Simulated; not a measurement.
# Pr4Sn2S8, a composed functional: a self-consistent calculation at fixed positions

Program: an electronic-structure code (development build), plane waves with its own PAW datasets. The cell is a known structure type with other elements put in, at an estimated volume. It was generated, and needn't be a real material.

## Input

Lengths are in Å, energies in eV and positions fractional. Keys for the starting density, mixing and convergence are left out.

```yaml
crystal:
  lattice:
    - [-9.846092, 0.0, 0.0]
    - [0.0, -5.087855, 3.574081]
    - [0.0, 5.087855, 3.574081]
  atoms:
    - { symbol: Pr, position: [0.0, 0.20747, 0.20747] }
    - { symbol: Pr, position: [0.5, 0.20747, 0.20747] }
    - { symbol: Pr, position: [0.75, 0.47938, 0.85786] }
    - { symbol: Pr, position: [0.25, 0.85786, 0.47938] }
    - { symbol: Sn, position: [0.75, 0.90394, 0.45694] }
    - { symbol: Sn, position: [0.25, 0.45694, 0.90394] }
    - { symbol: S, position: [0.9438, 0.09856, 0.64564] }
    - { symbol: S, position: [0.0562, 0.64564, 0.09856] }
    - { symbol: S, position: [0.5562, 0.09856, 0.64564] }
    - { symbol: S, position: [0.4438, 0.64564, 0.09856] }
    - { symbol: S, position: [0.75, 0.5092, 0.3848] }
    - { symbol: S, position: [0.25, 0.3848, 0.5092] }
    - { symbol: S, position: [0.75, 0.9522, 0.0936] }
    - { symbol: S, position: [0.25, 0.0936, 0.9522] }
kpoints:
  mp_grid: { grid: [2, 3, 3], shift: [0.5, 0.5, 0.5] }
magnetization:
  spin_polarized: false
scf:
  occupations: { method: fermi_dirac }
  lower_state_search: "off"
hamiltonian:
  pseudopotentials: { kind: paw }
  xc: { exchange: { rpbe: 0.41, pbe: 0.59 }, correlation: pbe }
basis:
  ecutwfc: 420
```

## Result

- Free energy: -47051.8107 eV per cell, -3360.8436 eV per atom (its zero depends on the PAW datasets)
- Energy extrapolated to zero smearing: -47050.6833 eV per cell
- Valence electrons: 128
- k-points at the start of the run: 4
- Spin: not polarised

Electrons near each atom are the smooth valence density's integral over a sphere (radii in Å: Pr 1.40, Sn 1.40, S 1.32). The spheres may overlap, only waves up to 11 Å⁻¹ are summed, and the values aren't ionic charges.

| Atom | Electrons |
|---|---|
| Pr 1 | 10.39 |
| Pr 2 | 10.39 |
| Pr 3 | 10.40 |
| Pr 4 | 10.40 |
| Sn 5 | 12.59 |
| Sn 6 | 12.59 |
| S 7 | 5.38 |
| S 8 | 5.38 |
| S 9 | 5.38 |
| S 10 | 5.38 |
| S 11 | 5.41 |
| S 12 | 5.41 |
| S 13 | 5.48 |
| S 14 | 5.48 |

Long-wave Fourier components of the smooth valence density, as its integral over the cell times exp(-iG·r), in electrons:

| h k l | d, Å | Re | Im |
|---|---|---|---|
| 0 0 1 | 5.849 | 2.21 | -11.5 |
| 0 1 0 | 5.849 | 2.21 | -11.5 |
| 0 1 -1 | 5.088 | -21.2 | 0.00 |
| 1 0 1 | 5.029 | 3.68 | -8.81 |
| 1 0 -1 | 5.029 | -3.68 | -8.81 |
| 1 1 0 | 5.029 | -3.68 | 8.81 |
| 1 -1 0 | 5.029 | 3.68 | 8.81 |
| 2 0 0 | 4.923 | -26.3 | 0.00 |
| 1 1 -1 | 4.520 | -3.83 | 0.00 |
| 1 -1 1 | 4.520 | 3.83 | 0.00 |
| 2 0 1 | 3.767 | 8.86 | -17.5 |
| 2 0 -1 | 3.767 | 8.86 | 17.5 |
| 2 1 0 | 3.767 | 8.86 | -17.5 |
| 2 -1 0 | 3.767 | 8.86 | 17.5 |

This state isn't known to be the ground state.
